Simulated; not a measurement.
# AgO2Fe, PBE: a self-consistent calculation at fixed positions

Program: an electronic-structure code (development build), plane waves with its own PAW datasets. The cell is strained, with displaced atoms. It was generated, and needn't be a real material.

## Input

Lengths are in Å, energies in eV and positions fractional. Keys for the starting density, mixing and convergence are left out.

```yaml
crystal:
  lattice:
    - [3.07545, -0.069173, -0.00177]
    - [-1.59763, 2.732223, -0.034004]
    - [-1.561302, 0.851652, 6.202132]
  atoms:
    - { symbol: Ag, position: [0.030258, 0.010375, 0.011016] }
    - { symbol: O, position: [0.149531, 0.865983, 0.330246] }
    - { symbol: O, position: [0.904016, 0.102813, 0.681169] }
    - { symbol: Fe, position: [0.417332, 0.460558, 0.494695] }
kpoints:
  mp_grid: { grid: [7, 7, 3], shift: [0.0, 0.0, 0.0] }
magnetization:
  spin_polarized: true
scf:
  occupations: { method: fermi_dirac }
hamiltonian:
  pseudopotentials: { kind: paw }
  xc: pbe
basis:
  ecutwfc: 420
```

## Result

- Free energy: -13203.7606 eV per cell, -3300.9401 eV per atom (its zero depends on the PAW datasets)
- Energy extrapolated to zero smearing: -13203.7327 eV per cell
- Valence electrons: 47
- k-points at the start of the run: 74
- Spin: collinear
- Total spin moment of the cell: about 4.8 μB

Electrons near each atom are the smooth valence density's integral over a sphere (radii in Å: Ag 1.40, O 0.95, Fe 1.40). The spheres may overlap, only waves up to 11 Å⁻¹ are summed, and the values aren't ionic charges. The spin moments are the program's own, from other spheres that don't overlap.

| Atom | Electrons | Spin moment, μB |
|---|---|---|
| Ag 1 | 18.20 | 0.04 |
| O 2 | 5.71 | 0.29 |
| O 3 | 5.64 | 0.32 |
| Fe 4 | 15.74 | 3.52 |

Long-wave Fourier components of the smooth valence density, as its integral over the cell times exp(-iG·r), in electrons:

| h k l | d, Å | Re | Im |
|---|---|---|---|
| 0 0 1 | 6.211 | -2.50 | -1.45 |
| 0 0 2 | 3.106 | 18.8 | -0.65 |
| 1 -1 -1 | 2.690 | 8.25 | -4.77 |
| 0 1 0 | 2.677 | 7.31 | -2.72 |
| 1 -1 0 | 2.621 | 21.6 | 1.25 |
| 1 0 0 | 2.589 | 7.68 | -8.19 |
| 0 1 1 | 2.571 | 22.9 | 1.47 |
| 1 0 -1 | 2.531 | 22.1 | 3.11 |
| 0 1 -1 | 2.360 | 12.8 | 1.19 |
| 1 -1 -2 | 2.339 | 13.5 | 3.30 |
| 1 0 1 | 2.269 | 10.9 | 3.77 |
| 1 -1 1 | 2.211 | -5.34 | -2.74 |
| 1 0 -2 | 2.158 | -5.31 | -3.76 |
| 0 1 2 | 2.157 | -5.98 | -4.83 |

This state isn't known to be the ground state.
